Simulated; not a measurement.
# Fe6In4Si6, PBE: a self-consistent calculation at fixed positions

Program: an electronic-structure code (development build), plane waves with its own PAW datasets. The cell is a known structure type with other elements put in, then strained and with its atoms displaced. It was generated, and needn't be a real material.

## Input

Lengths are in Å, energies in eV and positions fractional. Keys for the starting density, mixing and convergence are left out.

```yaml
crystal:
  lattice:
    - [4.989752, -0.041954, 0.005064]
    - [-1.378448, 6.659315, 0.004324]
    - [-2.182211, -2.02872, 7.443272]
  atoms:
    - { symbol: Fe, position: [0.033989, 0.305975, 0.412502] }
    - { symbol: Fe, position: [0.957485, 0.698025, 0.588465] }
    - { symbol: Fe, position: [0.135238, 0.318641, 0.057321] }
    - { symbol: Fe, position: [0.864469, 0.683827, 0.946406] }
    - { symbol: Fe, position: [0.358207, 0.033048, 0.22929] }
    - { symbol: Fe, position: [0.643738, 0.972066, 0.77393] }
    - { symbol: In, position: [0.07987, 0.657171, 0.277643] }
    - { symbol: In, position: [0.944013, 0.352764, 0.728442] }
    - { symbol: In, position: [0.406257, 0.672813, 0.031977] }
    - { symbol: In, position: [0.591294, 0.31853, 0.965793] }
    - { symbol: Si, position: [0.281764, 0.054005, 0.535606] }
    - { symbol: Si, position: [0.713265, 0.946356, 0.459422] }
    - { symbol: Si, position: [0.544829, 0.406586, 0.345324] }
    - { symbol: Si, position: [0.449108, 0.582094, 0.654664] }
    - { symbol: Si, position: [0.822127, 0.024022, 0.125099] }
    - { symbol: Si, position: [0.173465, 0.979333, 0.885561] }
kpoints:
  mp_grid: { grid: [4, 3, 3], shift: [0.5, 0.5, 0.0] }
magnetization:
  spin_polarized: false
scf:
  occupations: { method: fermi_dirac }
  lower_state_search: "off"
hamiltonian:
  pseudopotentials: { kind: paw }
  xc: pbe
basis:
  ecutwfc: 420
```

## Result

- Free energy: -53088.1748 eV per cell, -3318.0109 eV per atom (its zero depends on the PAW datasets)
- Energy extrapolated to zero smearing: -53088.0354 eV per cell
- Valence electrons: 172
- k-points at the start of the run: 18
- Spin: not polarised

Electrons near each atom are the smooth valence density's integral over a sphere (radii in Å: Fe 1.40, In 1.40, Si 1.40). The spheres may overlap, only waves up to 11 Å⁻¹ are summed, and the values aren't ionic charges.

| Atom | Electrons |
|---|---|
| Fe 1 | 15.71 |
| Fe 2 | 15.65 |
| Fe 3 | 15.98 |
| Fe 4 | 15.94 |
| Fe 5 | 15.85 |
| Fe 6 | 15.75 |
| In 7 | 11.61 |
| In 8 | 11.62 |
| In 9 | 11.79 |
| In 10 | 11.79 |
| Si 11 | 3.27 |
| Si 12 | 3.28 |
| Si 13 | 3.28 |
| Si 14 | 3.25 |
| Si 15 | 3.41 |
| Si 16 | 3.43 |

Long-wave Fourier components of the smooth valence density, as its integral over the cell times exp(-iG·r), in electrons:

| h k l | d, Å | Re | Im |
|---|---|---|---|
| 0 0 1 | 7.447 | 21.0 | -0.32 |
| 0 1 0 | 6.411 | -9.42 | -0.37 |
| 0 1 -1 | 5.653 | 4.80 | 0.00 |
| 1 0 -1 | 4.654 | 15.0 | -0.55 |
| 1 0 0 | 4.617 | 25.8 | -0.73 |
| 1 -1 0 | 4.365 | -18.4 | 0.64 |
| 0 1 1 | 4.326 | -14.1 | -0.70 |
| 1 -1 -1 | 3.990 | 15.7 | -0.26 |
| 0 0 2 | 3.724 | 7.98 | 0.93 |
| 0 1 -2 | 3.668 | -37.1 | 0.01 |
| 1 1 -1 | 3.576 | 14.3 | 1.85 |
| 1 -1 1 | 3.576 | 4.33 | 0.92 |
| 1 0 -2 | 3.503 | 24.4 | 1.56 |
| 1 0 1 | 3.456 | -54.5 | 0.36 |

This state isn't known to be the ground state.
